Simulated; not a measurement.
# Eu2Os3B5, PBE: a self-consistent calculation at fixed positions

Program: an electronic-structure code (development build), plane waves with its own PAW datasets. The cell is a slab in vacuum. It was generated, and needn't be a real material.

## Input

Lengths are in Å, energies in eV and positions fractional. Keys for the starting density, mixing and convergence are left out.

```yaml
crystal:
  lattice:
    - [4.109602, 0.0, 0.0]
    - [-1.92877, 5.21443, 0.0]
    - [0.0, 0.0, 16.131613]
  atoms:
    - { symbol: Eu, position: [0.931822, 0.461601, 0.11125], spin: 0.0 }
    - { symbol: Eu, position: [0.021057, 0.627626, 0.33647], spin: 0.0 }
    - { symbol: Os, position: [0.692845, 0.913466, 0.194519], spin: -0.94 }
    - { symbol: Os, position: [0.296318, 0.203942, 0.264328], spin: -0.94 }
    - { symbol: B, position: [0.060417, 0.171234, 0.386738] }
    - { symbol: B, position: [0.451892, 0.964743, 0.07809] }
    - { symbol: Os, position: [0.934605, 0.936175, 0.022873], spin: 0.0 }
    - { symbol: B, position: [0.523772, 0.565192, 0.225446] }
    - { symbol: B, position: [0.194389, 0.015487, 0.156934] }
    - { symbol: B, position: [0.753901, 0.098231, 0.291333] }
kpoints:
  mp_grid: { grid: [5, 4, 1], shift: [0.5, 0.5, 0.0] }
magnetization:
  spin_polarized: true
scf:
  occupations: { method: fermi_dirac, width: 0.0201 }
  lower_state_search: "off"
hamiltonian:
  pseudopotentials: { kind: paw }
  xc: pbe
basis:
  ecutwfc: 420
```

## Result

- Free energy: -52461.3345 eV per cell, -5246.1335 eV per atom (its zero depends on the PAW datasets)
- Valence electrons: 97
- Spin: collinear
- Total spin moment of the cell: about -12.9 μB

Electrons near each atom are the smooth valence density's integral over a sphere (radii in Å: Eu 1.40, Os 1.40, B 1.15). The spheres may overlap, only waves up to 11 Å⁻¹ are summed, and the values aren't ionic charges. The spin moments are the program's own, from other spheres that don't overlap.

| Atom | Electrons | Spin moment, μB |
|---|---|---|
| Eu 1 | 14.82 | -6.53 |
| Eu 2 | 14.82 | -6.58 |
| Os 3 | 15.73 | 0.01 |
| Os 4 | 15.44 | 0.02 |
| B 5 | 2.48 | -0.01 |
| B 6 | 3.00 | 0.00 |
| Os 7 | 14.64 | 0.42 |
| B 8 | 3.37 | 0.00 |
| B 9 | 3.39 | 0.00 |
| B 10 | 3.46 | 0.01 |

Long-wave Fourier components of the smooth valence density, as its integral over the cell times exp(-iG·r), in electrons:

| h k l | d, Å | Re | Im |
|---|---|---|---|
| 0 0 1 | 16.132 | 25.2 | -68.8 |
| 0 0 2 | 8.066 | -20.3 | -14.1 |
| 0 0 3 | 5.377 | 10.7 | 0.25 |
| 0 1 0 | 5.214 | 9.78 | 3.48 |
| 0 1 1 | 4.962 | 10.7 | 0.71 |
| 0 1 -1 | 4.962 | 12.2 | 6.18 |
| 0 1 2 | 4.379 | 1.89 | 0.43 |
| 0 1 -2 | 4.379 | 2.74 | 12.7 |
| 0 0 4 | 4.033 | 3.19 | -13.6 |
| 1 0 0 | 3.854 | 24.0 | 6.71 |
| 1 -1 0 | 3.791 | 3.08 | -2.94 |
| 1 0 1 | 3.749 | 9.83 | 1.62 |
| 1 0 -1 | 3.749 | 6.69 | 22.0 |
| 0 1 3 | 3.743 | 6.42 | 14.1 |

This state isn't known to be the ground state.
